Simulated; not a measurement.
# F6CoSnO, LDA: a self-consistent calculation at fixed positions

Program: an electronic-structure code (development build), plane waves with its own PAW datasets. The cell is a crystal's, with a point defect. It was generated, and needn't be a real material.

## Input

Lengths are in Å, energies in eV and positions fractional. Keys for the starting density, mixing and convergence are left out.

```yaml
crystal:
  lattice:
    - [5.506098, -0.003512, -0.005356]
    - [-2.756091, 4.774676, 0.005228]
    - [-0.002746, -3.17932, 4.936853]
  atoms:
    - { symbol: F, position: [0.436351, 0.24145, 0.251683] }
    - { symbol: F, position: [0.033372, 0.390558, 0.213228] }
    - { symbol: F, position: [0.777936, 0.834577, 0.261635] }
    - { symbol: F, position: [0.560232, 0.779506, 0.742099] }
    - { symbol: F, position: [0.980715, 0.554388, 0.749566] }
    - { symbol: F, position: [0.19154, 0.180838, 0.740258] }
    - { symbol: Co, position: [0.466171, 0.961669, 0.493902] }
    - { symbol: Sn, position: [0.046718, 0.039273, 0.022678] }
    - { symbol: O, position: [0.721161, 0.655442, 0.441789] }
kpoints:
  mp_grid: { grid: [4, 5, 4], shift: [0.5, 0.5, 0.0] }
magnetization:
  spin_polarized: false
scf:
  occupations: { method: cold, width: 0.0389 }
  lower_state_search: "off"
hamiltonian:
  pseudopotentials: { kind: paw }
  xc: lda
total_charge: -1
basis:
  ecutwfc: 420
```

## Result

- Free energy: -16241.3925 eV per cell, -1804.5992 eV per atom (its zero depends on the PAW datasets)
- Energy extrapolated to zero smearing: -16241.3946 eV per cell
- Valence electrons: 80
- k-points at the start of the run: 40
- Spin: not polarised

Electrons near each atom are the smooth valence density's integral over a sphere (radii in Å: F 0.96, Co 1.39, Sn 1.40, O 0.95). The spheres may overlap, only waves up to 11 Å⁻¹ are summed, and the values aren't ionic charges.

| Atom | Electrons |
|---|---|
| F 1 | 6.69 |
| F 2 | 6.79 |
| F 3 | 6.61 |
| F 4 | 6.60 |
| F 5 | 6.60 |
| F 6 | 6.62 |
| Co 7 | 15.80 |
| Sn 8 | 12.85 |
| O 9 | 5.32 |

Long-wave Fourier components of the smooth valence density, as its integral over the cell times exp(-iG·r), in electrons:

| h k l | d, Å | Re | Im |
|---|---|---|---|
| 0 0 1 | 4.939 | -8.85 | -3.53 |
| 1 -1 0 | 4.545 | 6.46 | 2.06 |
| 0 1 -1 | 4.542 | 3.13 | -9.28 |
| 1 0 0 | 4.536 | -0.91 | -1.37 |
| 0 1 0 | 4.014 | 16.9 | 2.99 |
| 1 0 -1 | 4.011 | 18.9 | -5.68 |
| 1 -1 1 | 4.008 | 15.1 | -2.96 |
| 1 -1 -1 | 2.929 | 17.3 | 5.41 |
| 0 1 -2 | 2.925 | 25.4 | 6.34 |
| 1 0 1 | 2.923 | 27.0 | -3.10 |
| 1 -2 1 | 2.756 | 5.76 | 2.03 |
| 1 1 -1 | 2.753 | 8.77 | 3.97 |
| 2 -1 0 | 2.753 | 7.50 | 4.70 |
| 0 1 1 | 2.519 | -8.51 | -9.59 |

This state isn't known to be the ground state.
